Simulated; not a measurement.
# PtMg, r2SCAN: a self-consistent calculation at fixed positions

Program: an electronic-structure code (development build), plane waves with its own PAW datasets. The cell is a known structure type with other elements put in, at an estimated volume, with no exact symmetry. It was generated, and needn't be a real material.

## Input

Lengths are in Å, energies in eV and positions fractional. Keys for the starting density, mixing and convergence are left out.

```yaml
crystal:
  lattice:
    - [3.15634544, 0.04737715, -0.01899465]
    - [0.04737715, 3.18947361, -0.11203701]
    - [-0.01899465, -0.11203701, 3.22945057]
  atoms:
    - { symbol: Pt, position: [0.513581, 0.530649, 0.490948] }
    - { symbol: Mg, position: [0.997898, 0.998117, 0.010926] }
kpoints:
  mp_grid: { grid: [6, 6, 6], shift: [0.5, 0.5, 0.5] }
magnetization:
  spin_polarized: false
scf:
  occupations: { method: fermi_dirac }
  lower_state_search: "off"
hamiltonian:
  pseudopotentials: { kind: paw }
  xc: r2scan
basis:
  ecutwfc: 500
```

## Result

- Free energy: -14464.9219 eV per cell, -7232.4609 eV per atom (its zero depends on the PAW datasets)
- Energy extrapolated to zero smearing: -14464.9148 eV per cell
- Valence electrons: 28
- k-points at the start of the run: 108
- Spin: not polarised

Electrons near each atom are the smooth valence density's integral over a sphere (radii in Å: Pt 1.40, Mg 1.40). The spheres may overlap, only waves up to 11 Å⁻¹ are summed, and the values aren't ionic charges.

| Atom | Electrons |
|---|---|
| Pt 1 | 16.99 |
| Mg 2 | 9.24 |

Long-wave Fourier components of the smooth valence density, as its integral over the cell times exp(-iG·r), in electrons:

| h k l | d, Å | Re | Im |
|---|---|---|---|
| 0 0 1 | 3.223 | -4.28 | -1.18 |
| 0 1 0 | 3.183 | -3.98 | 2.31 |
| 1 0 0 | 3.155 | -4.10 | 1.08 |
| 0 1 -1 | 2.348 | 14.2 | -1.51 |
| 1 1 0 | 2.274 | 13.7 | -1.99 |
| 1 0 -1 | 2.267 | 13.8 | -0.60 |
| 1 0 1 | 2.243 | 13.8 | -0.56 |
| 1 -1 0 | 2.209 | 13.5 | 0.81 |
| 0 1 1 | 2.190 | 13.3 | -1.34 |
| 1 1 -1 | 1.910 | 0.04 | 2.45 |
| 1 -1 1 | 1.858 | 0.01 | -1.27 |
| 1 1 1 | 1.810 | 0.26 | 0.91 |
| 1 -1 -1 | 1.788 | 0.22 | 0.11 |
| 0 0 2 | 1.612 | 8.87 | -0.21 |

This state isn't known to be the ground state.
